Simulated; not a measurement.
# Cu8Ba2S6, a composed functional +U: a self-consistent calculation at fixed positions

Program: an electronic-structure code (development build), plane waves with its own PAW datasets. The cell is a slab in vacuum. It was generated, and needn't be a real material.

## Input

Lengths are in Å, energies in eV and positions fractional. Keys for the starting density, mixing and convergence are left out.

```yaml
crystal:
  lattice:
    - [4.087405, 0.0, 0.0]
    - [0.395421, -10.415179, 0.0]
    - [0.0, 0.0, 23.08283669]
  atoms:
    - { symbol: Cu, position: [0.532577, 0.46776, 0.61194991] }
    - { symbol: Cu, position: [0.053513, 0.962698, 0.43322822] }
    - { symbol: Cu, position: [0.052038, 0.519559, 0.43526448] }
    - { symbol: Cu, position: [0.546517, 0.00719, 0.60657146] }
    - { symbol: Ba, position: [0.578109, 0.754352, 0.52335595] }
    - { symbol: Ba, position: [0.041316, 0.251091, 0.52348654] }
    - { symbol: S, position: [0.562259, 0.240176, 0.63176103] }
    - { symbol: S, position: [0.019663, 0.762653, 0.4139927] }
    - { symbol: S, position: [0.072138, 0.551833, 0.57940738] }
    - { symbol: S, position: [0.547284, 0.044224, 0.45992387] }
    - { symbol: S, position: [0.571701, 0.453094, 0.45741776] }
    - { symbol: S, position: [0.046807, 0.931733, 0.57989568] }
    - { symbol: Cu, position: [0.564168, 0.62613, 0.37454151] }
    - { symbol: Cu, position: [0.536866, 0.134176, 0.36823897] }
    - { symbol: Cu, position: [0.510025, 0.373278, 0.37026316] }
    - { symbol: Cu, position: [0.547658, 0.881718, 0.37185157] }
kpoints:
  mp_grid: { grid: [5, 2, 1], shift: [0.5, 0.0, 0.0] }
magnetization:
  spin_polarized: false
scf:
  occupations: { method: fermi_dirac }
  lower_state_search: "off"
hamiltonian:
  pseudopotentials: { kind: paw }
  xc: { exchange: r2scan, correlation: pbe }
  hubbard:
    projectors: all-electron-ortho-atomic
    sites: [{ species: Cu, l: d, u_eff: 2.57 }]
efield:
  axis: 3
  dipole_correction: true
basis:
  ecutwfc: 500
```

## Result

- Free energy: -70410.1636 eV per cell, -4400.6352 eV per atom (its zero depends on the PAW datasets)
- Energy extrapolated to zero smearing: -70410.0757 eV per cell
- Valence electrons: 208
- k-points at the start of the run: 6
- Spin: not polarised

Electrons near each atom are the smooth valence density's integral over a sphere (radii in Å: Cu 1.40, Ba 1.40, S 1.32). The spheres may overlap, only waves up to 11 Å⁻¹ are summed, and the values aren't ionic charges.

| Atom | Electrons |
|---|---|
| Cu 1 | 18.41 |
| Cu 2 | 18.88 |
| Cu 3 | 18.67 |
| Cu 4 | 18.44 |
| Ba 5 | 7.40 |
| Ba 6 | 7.36 |
| S 7 | 5.18 |
| S 8 | 5.48 |
| S 9 | 5.36 |
| S 10 | 5.44 |
| S 11 | 5.55 |
| S 12 | 5.40 |
| Cu 13 | 18.23 |
| Cu 14 | 18.29 |
| Cu 15 | 18.39 |
| Cu 16 | 18.30 |

Eigenvalues of the Hubbard occupation matrices (for one spin):

- Cu 1 3d: 0.94 0.95 0.99 0.99 1.00
- Cu 2 3d: 0.97 0.98 0.98 0.99 0.99
- Cu 3 3d: 0.97 0.98 0.99 0.99 0.99
- Cu 4 3d: 0.95 0.96 0.99 0.99 0.99
- Cu 13 3d: 0.99 0.99 0.99 1.00 1.00
- Cu 14 3d: 0.96 0.99 1.00 1.00 1.00
- Cu 15 3d: 0.95 0.99 0.99 1.00 1.00
- Cu 16 3d: 0.98 0.99 0.99 1.00 1.00

Long-wave Fourier components of the smooth valence density, as its integral over the cell times exp(-iG·r), in electrons:

| h k l | d, Å | Re | Im |
|---|---|---|---|
| 0 0 1 | 23.083 | -166 | -39.0 |
| 0 0 2 | 11.541 | 64.6 | 55.2 |
| 0 1 0 | 10.415 | 0.82 | 1.46 |
| 0 1 1 | 9.493 | 7.60 | -4.11 |
| 0 1 -1 | 9.493 | -8.87 | -3.06 |
| 0 1 2 | 7.732 | -12.8 | 7.51 |
| 0 1 -2 | 7.732 | 13.3 | 7.62 |
| 0 0 3 | 7.694 | 41.3 | -41.6 |
| 0 1 3 | 6.189 | 12.7 | -6.70 |
| 0 1 -3 | 6.189 | -12.6 | -10.4 |
| 0 0 4 | 5.771 | -99.5 | 11.2 |
| 0 2 0 | 5.208 | 55.7 | 10.3 |
| 0 2 1 | 5.080 | -48.6 | -1.49 |
| 0 2 -1 | 5.080 | -45.9 | -15.6 |

This state isn't known to be the ground state.
